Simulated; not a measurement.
# Se4Tl2Fe2Ge, a composed functional: a self-consistent calculation at fixed positions

Program: an electronic-structure code (development build), plane waves with its own PAW datasets. The cell is a crystal's, with a point defect. It was generated, and needn't be a real material.

## Input

Lengths are in Å, energies in eV and positions fractional. Keys for the starting density, mixing and convergence are left out.

```yaml
crystal:
  lattice:
    - [-0.036694, 5.859359, 0.044923]
    - [6.345379, -2.969692, -0.032354]
    - [3.557513, -0.073726, -6.499356]
  atoms:
    - { symbol: Se, position: [0.570378, 0.099961, 0.7141] }
    - { symbol: Se, position: [0.53728, 0.969095, 0.297816] }
    - { symbol: Tl, position: [0.16741, 0.338229, 0.377377] }
    - { symbol: Tl, position: [0.900679, 0.693417, 0.610678] }
    - { symbol: Fe, position: [0.312484, 0.998058, 0.014596] }
    - { symbol: Fe, position: [0.773364, 0.978102, 0.022473] }
    - { symbol: Se, position: [0.157178, 0.355398, 0.867884] }
    - { symbol: Se, position: [0.877109, 0.684154, 0.028138] }
    - { symbol: Ge, position: [0.686774, 0.317891, 0.02702] }
kpoints:
  mp_grid: { grid: [4, 3, 3], shift: [0.0, 0.0, 0.5] }
magnetization:
  spin_polarized: false
scf:
  occupations: { method: fermi_dirac }
  lower_state_search: "off"
hamiltonian:
  pseudopotentials: { kind: paw }
  xc: { exchange: { pbe: 0.4, b88: 0.6 }, correlation: pbe }
basis:
  ecutwfc: 420
```

## Result

- Free energy: -58112.1563 eV per cell, -6456.9063 eV per atom (its zero depends on the PAW datasets)
- Energy extrapolated to zero smearing: -58111.9864 eV per cell
- Valence electrons: 136
- k-points at the start of the run: 19
- Spin: not polarised

Electrons near each atom are the smooth valence density's integral over a sphere (radii in Å: Se 1.40, Tl 1.40, Fe 1.40, Ge 1.40). The spheres may overlap, only waves up to 11 Å⁻¹ are summed, and the values aren't ionic charges.

| Atom | Electrons |
|---|---|
| Se 1 | 14.92 |
| Se 2 | 15.24 |
| Tl 3 | 11.11 |
| Tl 4 | 11.18 |
| Fe 5 | 15.63 |
| Fe 6 | 15.69 |
| Se 7 | 14.89 |
| Se 8 | 15.14 |
| Ge 9 | 13.33 |

Long-wave Fourier components of the smooth valence density, as its integral over the cell times exp(-iG·r), in electrons:

| h k l | d, Å | Re | Im |
|---|---|---|---|
| 0 0 1 | 6.493 | 42.0 | 2.44 |
| 0 1 1 | 5.822 | 19.2 | -12.3 |
| 0 1 0 | 5.545 | 25.2 | -11.8 |
| 1 -1 0 | 5.188 | -19.2 | -5.78 |
| 1 0 0 | 5.173 | -3.15 | 16.4 |
| 1 -1 -1 | 4.628 | -7.80 | -12.5 |
| 1 0 1 | 4.539 | 4.27 | 19.3 |
| 1 0 -1 | 3.685 | 2.98 | 5.04 |
| 0 1 2 | 3.678 | 17.8 | 0.54 |
| 1 -1 1 | 3.650 | 5.61 | -9.84 |
| 0 1 -1 | 3.471 | 3.00 | 4.11 |
| 1 -2 -1 | 3.435 | -10.3 | 0.70 |
| 1 1 1 | 3.389 | -9.04 | -1.51 |
| 0 0 2 | 3.247 | 24.1 | 0.18 |

This state isn't known to be the ground state.
